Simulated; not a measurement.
# Br8Pa2, PBE with spin-orbit coupling: a self-consistent calculation at fixed positions

Program: an electronic-structure code (development build), plane waves with its own PAW datasets. The cell matches entry 1527192 of the Crystallography Open Database, at 0.986 times its volume per atom.

## Input

Lengths are in Å, energies in eV and positions fractional. Keys for the starting density, mixing and convergence are left out.

```yaml
crystal:
  lattice:
    - [-4.391525, 4.391525, 3.960037]
    - [4.391525, -4.391525, 3.960037]
    - [4.391525, 4.391525, -3.960037]
  atoms:
    - { symbol: Br, position: [0.361, 0.804, 0.557] }
    - { symbol: Br, position: [0.804, 0.747, 0.443] }
    - { symbol: Br, position: [0.747, 0.804, 0.943] }
    - { symbol: Br, position: [0.804, 0.361, 0.057] }
    - { symbol: Br, position: [0.639, 0.196, 0.443] }
    - { symbol: Br, position: [0.196, 0.639, 0.943] }
    - { symbol: Br, position: [0.253, 0.196, 0.057] }
    - { symbol: Br, position: [0.196, 0.253, 0.557] }
    - { symbol: Pa, position: [0.125, 0.875, 0.25] }
    - { symbol: Pa, position: [0.875, 0.125, 0.75] }
kpoints:
  mp_grid: { grid: [3, 3, 3], shift: [0.5, 0.5, 0.5] }
magnetization:
  noncollinear: true
  spin_orbit: true
scf:
  occupations: { method: fermi_dirac }
hamiltonian:
  pseudopotentials: { kind: paw_fr }
  xc: pbe
total_charge: 1
basis:
  ecutwfc: 420
```

## Result

- Free energy: -49742.8269 eV per cell, -4974.2827 eV per atom (its zero depends on the PAW datasets)
- Energy extrapolated to zero smearing: -49742.6766 eV per cell
- Valence electrons: 81
- k-points at the start of the run: 27 (the crystal's symmetry wasn't imposed)
- Spin: spinor wavefunctions, with every site's spin moment under 0.01 μB

Electrons near each atom are the smooth valence density's integral over a sphere (radii in Å: Br 1.40, Pa 1.40). The spheres may overlap, only waves up to 11 Å⁻¹ are summed, and the values aren't ionic charges.

| Atom | Electrons |
|---|---|
| Br 1 | 6.09 |
| Br 2 | 6.09 |
| Br 3 | 6.09 |
| Br 4 | 6.09 |
| Br 5 | 6.09 |
| Br 6 | 6.09 |
| Br 7 | 6.09 |
| Br 8 | 6.09 |
| Pa 9 | 9.56 |
| Pa 10 | 9.56 |

Long-wave Fourier components of the smooth valence density, as its integral over the cell times exp(-iG·r), in electrons:

| h k l | d, Å | Re | Im |
|---|---|---|---|
| 0 1 0 | 5.882 | 13.4 | 0.00 |
| 0 1 -1 | 5.882 | -13.4 | 0.00 |
| 1 0 0 | 5.882 | 13.4 | 0.00 |
| 1 0 -1 | 5.882 | 13.4 | 0.00 |
| 1 -1 1 | 4.391 | -19.4 | 0.00 |
| 1 -1 -1 | 4.391 | 19.4 | 0.00 |
| 2 -1 -1 | 3.519 | -0.14 | 0.00 |
| 0 1 1 | 3.519 | -0.14 | 0.00 |
| 0 1 -2 | 3.519 | 0.14 | 0.00 |
| 1 0 1 | 3.519 | 0.14 | 0.00 |
| 1 0 -2 | 3.519 | 0.14 | 0.00 |
| 1 -2 0 | 3.519 | 0.14 | 0.00 |
| 1 -2 1 | 3.519 | 0.14 | 0.00 |
| 2 -1 0 | 3.519 | 0.14 | 0.00 |

This state isn't known to be the ground state.
